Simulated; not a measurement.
# Ca4Bi2, revPBE: a self-consistent calculation at fixed positions

Program: an electronic-structure code (development build), plane waves with its own PAW datasets. The cell matches entry 9008354 of the Crystallography Open Database, at 1.020 times its volume per atom.

## Input

Lengths are in Å, energies in eV and positions fractional. Keys for the starting density, mixing and convergence are left out.

```yaml
crystal:
  lattice:
    - [-2.37605041, 2.37605041, 8.32624444]
    - [2.37605041, -2.37605041, 8.32624444]
    - [2.37605041, 2.37605041, -8.32624444]
  atoms:
    - { symbol: Ca, position: [0.5, 0.0, 0.5] }
    - { symbol: Ca, position: [0.0, 0.5, 0.5] }
    - { symbol: Ca, position: [0.334, 0.334, 0.0] }
    - { symbol: Ca, position: [0.666, 0.666, 0.0] }
    - { symbol: Bi, position: [0.14, 0.14, 0.0] }
    - { symbol: Bi, position: [0.86, 0.86, 0.0] }
kpoints:
  mp_grid: { grid: [4, 4, 5], shift: [0.5, 0.5, 0.0] }
magnetization:
  spin_polarized: false
scf:
  occupations: { method: fermi_dirac }
  lower_state_search: "off"
hamiltonian:
  pseudopotentials: { kind: paw }
  xc: revpbe
basis:
  ecutwfc: 420
```

## Result

- Free energy: -32099.4678 eV per cell, -5349.9113 eV per atom (its zero depends on the PAW datasets)
- Energy extrapolated to zero smearing: -32099.4479 eV per cell
- Valence electrons: 70
- k-points at the start of the run: 26
- Spin: not polarised

Electrons near each atom are the smooth valence density's integral over a sphere (radii in Å: Ca 1.40, Bi 1.40). The spheres may overlap, only waves up to 11 Å⁻¹ are summed, and the values aren't ionic charges.

| Atom | Electrons |
|---|---|
| Ca 1 | 8.48 |
| Ca 2 | 8.48 |
| Ca 3 | 8.38 |
| Ca 4 | 8.38 |
| Bi 5 | 13.02 |
| Bi 6 | 13.02 |

Long-wave Fourier components of the smooth valence density, as its integral over the cell times exp(-iG·r), in electrons:

| h k l | d, Å | Re | Im |
|---|---|---|---|
| 1 1 -1 | 8.326 | 4.10 | 0.00 |
| 0 1 0 | 4.570 | 6.77 | 0.00 |
| 0 1 -1 | 4.570 | 6.77 | 0.00 |
| 1 0 0 | 4.570 | 6.77 | 0.00 |
| 1 0 -1 | 4.570 | 6.77 | 0.00 |
| 2 2 -2 | 4.163 | -12.8 | 0.00 |
| 1 2 -2 | 3.610 | -4.02 | 0.00 |
| 1 2 -1 | 3.610 | -4.02 | 0.00 |
| 2 1 -2 | 3.610 | -4.02 | 0.00 |
| 2 1 -1 | 3.610 | -4.02 | 0.00 |
| 0 0 1 | 3.360 | 17.9 | 0.00 |
| 1 -1 0 | 3.360 | 17.9 | 0.00 |
| 0 2 -1 | 3.116 | -20.1 | 0.00 |
| 1 1 0 | 3.116 | -20.1 | 0.00 |

This state isn't known to be the ground state.
